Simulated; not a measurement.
# Na2In2As2, r2SCAN: a self-consistent calculation at fixed positions

Program: an electronic-structure code (development build), plane waves with its own PAW datasets. The cell is a known structure type with other elements put in, then strained and with its atoms displaced. It was generated, and needn't be a real material.

## Input

Lengths are in Å, energies in eV and positions fractional. Keys for the starting density, mixing and convergence are left out.

```yaml
crystal:
  lattice:
    - [4.146997, -0.054381, -0.010146]
    - [-2.120594, 3.573826, -0.007729]
    - [-0.023767, -0.034626, 9.486733]
  atoms:
    - { symbol: Na, position: [0.008728, 0.903432, 0.992301] }
    - { symbol: Na, position: [0.985476, 0.020969, 0.51622] }
    - { symbol: In, position: [0.331969, 0.667537, 0.763082] }
    - { symbol: In, position: [0.615387, 0.2733, 0.23779] }
    - { symbol: As, position: [0.365129, 0.667269, 0.230131] }
    - { symbol: As, position: [0.692718, 0.338886, 0.729894] }
kpoints:
  mp_grid: { grid: [5, 5, 2], shift: [0.0, 0.0, 0.0] }
magnetization:
  spin_polarized: false
scf:
  occupations: { method: fermi_dirac }
  lower_state_search: "off"
hamiltonian:
  pseudopotentials: { kind: paw }
  xc: r2scan
basis:
  ecutwfc: 500
```

## Result

- Free energy: -23928.4188 eV per cell, -3988.0698 eV per atom (its zero depends on the PAW datasets)
- Energy extrapolated to zero smearing: -23928.3781 eV per cell
- Valence electrons: 74
- k-points at the start of the run: 26
- Spin: not polarised

Electrons near each atom are the smooth valence density's integral over a sphere (radii in Å: Na 1.40, In 1.40, As 1.40). The spheres may overlap, only waves up to 11 Å⁻¹ are summed, and the values aren't ionic charges.

| Atom | Electrons |
|---|---|
| Na 1 | 8.28 |
| Na 2 | 8.25 |
| In 3 | 11.90 |
| In 4 | 11.95 |
| As 5 | 14.56 |
| As 6 | 14.48 |

Long-wave Fourier components of the smooth valence density, as its integral over the cell times exp(-iG·r), in electrons:

| h k l | d, Å | Re | Im |
|---|---|---|---|
| 0 0 1 | 9.486 | 1.95 | 1.29 |
| 0 0 2 | 4.743 | -29.2 | -6.93 |
| 1 -1 0 | 3.621 | -7.29 | -0.86 |
| 0 1 0 | 3.546 | -4.29 | 2.30 |
| 1 0 0 | 3.539 | -8.06 | 0.52 |
| 1 -1 -1 | 3.384 | -6.36 | -1.47 |
| 1 -1 1 | 3.382 | 3.21 | -5.17 |
| 0 1 -1 | 3.329 | -4.58 | 9.47 |
| 1 0 -1 | 3.324 | 4.34 | -9.97 |
| 0 1 1 | 3.313 | 1.53 | 4.90 |
| 1 0 1 | 3.307 | -6.72 | 2.95 |
| 0 0 3 | 3.162 | -3.43 | 3.13 |
| 1 -1 -2 | 2.879 | 28.8 | -5.63 |
| 1 -1 2 | 2.877 | 26.8 | -2.74 |

This state isn't known to be the ground state.
